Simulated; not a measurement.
# O3PbTi, r2SCAN with spin-orbit coupling: a self-consistent calculation at fixed positions

Program: an electronic-structure code (development build), plane waves with its own PAW datasets. The cell is strained, with displaced atoms. It was generated, and needn't be a real material.

## Input

Lengths are in Å, energies in eV and positions fractional. Keys for the starting density, mixing and convergence are left out.

```yaml
crystal:
  lattice:
    - [3.86561308, -0.08615916, 0.01316395]
    - [-0.08615916, 3.89765329, 0.03261288]
    - [0.01394255, 0.0345418, 4.10136394]
  atoms:
    - { symbol: O, position: [0.49789833, 0.9918624, 0.60895042] }
    - { symbol: O, position: [0.00080196, 0.49735115, 0.60134915] }
    - { symbol: O, position: [0.4812022, 0.4877686, 0.10825293] }
    - { symbol: Pb, position: [0.99419757, 0.99737925, 0.99733194] }
    - { symbol: Ti, position: [0.51538013, 0.49792058, 0.52993464] }
kpoints:
  mp_grid: { grid: [5, 5, 5], shift: [0.0, 0.0, 0.0] }
magnetization:
  noncollinear: true
  spin_orbit: true
scf:
  occupations: { method: fermi_dirac }
hamiltonian:
  pseudopotentials: { kind: paw_fr }
  xc: r2scan
basis:
  ecutwfc: 500
```

## Result

- Free energy: -16101.2051 eV per cell, -3220.2410 eV per atom (its zero depends on the PAW datasets)
- Energy extrapolated to zero smearing: -16101.2051 eV per cell
- Valence electrons: 44
- k-points at the start of the run: 63
- Spin: spinor wavefunctions, with every site's spin moment under 0.01 μB

Electrons near each atom are the smooth valence density's integral over a sphere (radii in Å: O 0.95, Pb 1.40, Ti 1.40). The spheres may overlap, only waves up to 11 Å⁻¹ are summed, and the values aren't ionic charges.

| Atom | Electrons |
|---|---|
| O 1 | 5.75 |
| O 2 | 5.76 |
| O 3 | 5.76 |
| Pb 4 | 11.85 |
| Ti 5 | 12.19 |

Long-wave Fourier components of the smooth valence density, as the integral over the cell of the density times exp(-iG·r), in electrons:

| h k l | d, Å | Re | Im |
|---|---|---|---|
| 0 0 1 | 4.101 | -3.19 | 4.84 |
| 0 1 0 | 3.894 | -4.32 | -0.17 |
| 1 0 0 | 3.863 | -4.26 | 0.47 |
| 0 1 1 | 2.848 | 10.3 | 1.56 |
| 1 0 1 | 2.822 | 9.77 | 0.66 |
| 1 -1 0 | 2.805 | 9.32 | -0.17 |
| 1 0 -1 | 2.801 | 10.5 | -2.09 |
| 0 1 -1 | 2.800 | 10.7 | -1.86 |
| 1 1 0 | 2.683 | 8.84 | 0.29 |
| 1 -1 -1 | 2.323 | 8.48 | 6.40 |
| 1 -1 1 | 2.308 | 8.56 | -5.02 |
| 1 1 1 | 2.263 | 8.87 | -4.03 |
| 1 1 -1 | 2.228 | 7.30 | 6.88 |
| 0 0 2 | 2.050 | 11.2 | -10.9 |

This state isn't known to be the ground state.
